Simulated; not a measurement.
# Ni2C2O6, r2SCAN +U: a self-consistent calculation at fixed positions

Program: an electronic-structure code (development build), plane waves with its own PAW datasets. The cell is a slab in vacuum. It was generated, and needn't be a real material.

## Input

Lengths are in Å, energies in eV and positions fractional. Keys for the starting density, mixing and convergence are left out.

```yaml
crystal:
  lattice:
    - [4.579432, 0.0, 0.0]
    - [2.285016, -3.968993, 0.0]
    - [0.0, 0.0, 13.321418]
  atoms:
    - { symbol: Ni, position: [0.80464, 0.773608, 0.224933], spin: 2.0 }
    - { symbol: Ni, position: [0.481285, 0.435209, 0.048425], spin: -2.0 }
    - { symbol: C, position: [0.122535, 0.122487, 0.135309] }
    - { symbol: C, position: [0.444914, 0.448246, 0.326775] }
    - { symbol: O, position: [0.861559, 0.40839, 0.136774] }
    - { symbol: O, position: [0.4006, 0.132952, 0.13247] }
    - { symbol: O, position: [0.128875, 0.88542, 0.136733] }
    - { symbol: O, position: [0.698916, 0.188647, 0.315673] }
    - { symbol: O, position: [0.190458, 0.44372, 0.32289] }
    - { symbol: O, position: [0.436646, 0.738402, 0.323773] }
kpoints:
  mp_grid: { grid: [5, 5, 1], shift: [0.0, 0.0, 0.0] }
magnetization:
  spin_polarized: true
scf:
  occupations: { method: fermi_dirac }
hamiltonian:
  pseudopotentials: { kind: paw }
  xc: r2scan
  hubbard:
    projectors: all-electron-ortho-atomic
    sites: [{ species: Ni, l: d, u_eff: 4.91 }]
basis:
  ecutwfc: 500
```

## Result

- Free energy: -15594.7858 eV per cell, -1559.4786 eV per atom (its zero depends on the PAW datasets)
- Energy extrapolated to zero smearing: -15594.7621 eV per cell
- Valence electrons: 80
- k-points at the start of the run: 13
- Spin: collinear
- Total spin moment of the cell: about -1.4 μB

Electrons near each atom are the smooth valence density's integral over a sphere (radii in Å: Ni 1.38, C 1.06, O 0.95). The spheres may overlap, only waves up to 11 Å⁻¹ are summed, and the values aren't ionic charges. The spin moments are the program's own, from other spheres that don't overlap.

| Atom | Electrons | Spin moment, μB |
|---|---|---|
| Ni 1 | 17.27 | 1.73 |
| Ni 2 | 16.98 | -1.78 |
| C 3 | 7.12 | 0.00 |
| C 4 | 6.80 | 0.01 |
| O 5 | 6.10 | -0.02 |
| O 6 | 6.04 | -0.02 |
| O 7 | 6.38 | -0.01 |
| O 8 | 6.10 | -0.11 |
| O 9 | 6.11 | -0.11 |
| O 10 | 5.86 | -0.16 |

Long-wave Fourier components of the smooth valence density, as the integral over the cell of the density times exp(-iG·r), in electrons:

| h k l | d, Å | Re | Im |
|---|---|---|---|
| 0 0 1 | 13.321 | 24.2 | -58.4 |
| 0 0 2 | 6.661 | -17.5 | -18.8 |
| 0 0 3 | 4.441 | 5.08 | -4.87 |
| 0 1 0 | 3.969 | -12.3 | 1.60 |
| 1 0 0 | 3.969 | -12.1 | 4.97 |
| 1 1 0 | 3.965 | 3.99 | 11.5 |
| 0 1 1 | 3.804 | 0.04 | -2.51 |
| 0 1 -1 | 3.804 | -13.7 | -9.04 |
| 1 0 1 | 3.804 | 0.09 | 1.07 |
| 1 0 -1 | 3.804 | -14.9 | -3.11 |
| 1 1 1 | 3.800 | 15.2 | 7.01 |
| 1 1 -1 | 3.800 | 0.18 | -3.03 |
| 0 1 2 | 3.410 | -12.2 | -17.6 |
| 0 1 -2 | 3.410 | -8.00 | -13.9 |

This state isn't known to be the ground state.
